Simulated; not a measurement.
# RhO, revPBE: a self-consistent calculation at fixed positions

Program: an electronic-structure code (development build), plane waves with its own PAW datasets. The cell is a known structure type with other elements put in, then strained and with its atoms displaced. It was generated, and needn't be a real material.

## Input

Lengths are in Å, energies in eV and positions fractional. Keys for the starting density, mixing and convergence are left out.

```yaml
crystal:
  lattice:
    - [-0.01497, 2.083455, 2.145278]
    - [2.150412, -0.07544, 2.205748]
    - [2.169099, 2.162612, -0.094127]
  atoms:
    - { symbol: Rh, position: [0.997517, 0.991622, 0.024502] }
    - { symbol: O, position: [0.498624, 0.4718, 0.538162] }
kpoints:
  mp_grid: { grid: [7, 7, 7], shift: [0.5, 0.0, 0.5] }
magnetization:
  spin_polarized: false
scf:
  occupations: { method: methfessel_paxton, width: 0.0739 }
  lower_state_search: "off"
hamiltonian:
  pseudopotentials: { kind: paw }
  xc: revpbe
basis:
  ecutwfc: 420
```

## Result

- Free energy: -6973.9314 eV per cell, -3486.9657 eV per atom (its zero depends on the PAW datasets)
- Energy extrapolated to zero smearing: -6973.9315 eV per cell
- Valence electrons: 23
- k-points at the start of the run: 172
- Spin: not polarised

Electrons near each atom are the smooth valence density's integral over a sphere (radii in Å: Rh 1.40, O 0.95). The spheres may overlap, only waves up to 11 Å⁻¹ are summed, and the values aren't ionic charges.

| Atom | Electrons |
|---|---|
| Rh 1 | 16.31 |
| O 2 | 5.65 |

Long-wave Fourier components of the smooth valence density, as its integral over the cell times exp(-iG·r), in electrons:

| h k l | d, Å | Re | Im |
|---|---|---|---|
| 0 0 1 | 2.593 | 5.46 | -0.50 |
| 0 1 0 | 2.564 | 5.43 | -0.21 |
| 1 0 0 | 2.472 | 5.14 | 0.11 |
| 1 1 1 | 2.450 | 5.05 | -0.56 |
| 1 1 0 | 2.218 | 11.1 | 1.15 |
| 0 1 1 | 2.167 | 10.8 | -0.97 |
| 1 0 1 | 2.157 | 10.6 | -1.78 |
| 0 1 -1 | 1.604 | 6.31 | 1.76 |
| 1 0 -1 | 1.562 | 6.06 | 1.19 |
| 1 2 1 | 1.538 | 5.94 | 0.10 |
| 1 1 2 | 1.529 | 5.74 | -1.50 |
| 1 -1 0 | 1.528 | 5.89 | -0.46 |
| 2 1 1 | 1.495 | 5.55 | -0.34 |
| 1 1 -1 | 1.364 | 1.53 | 0.06 |

This state isn't known to be the ground state.
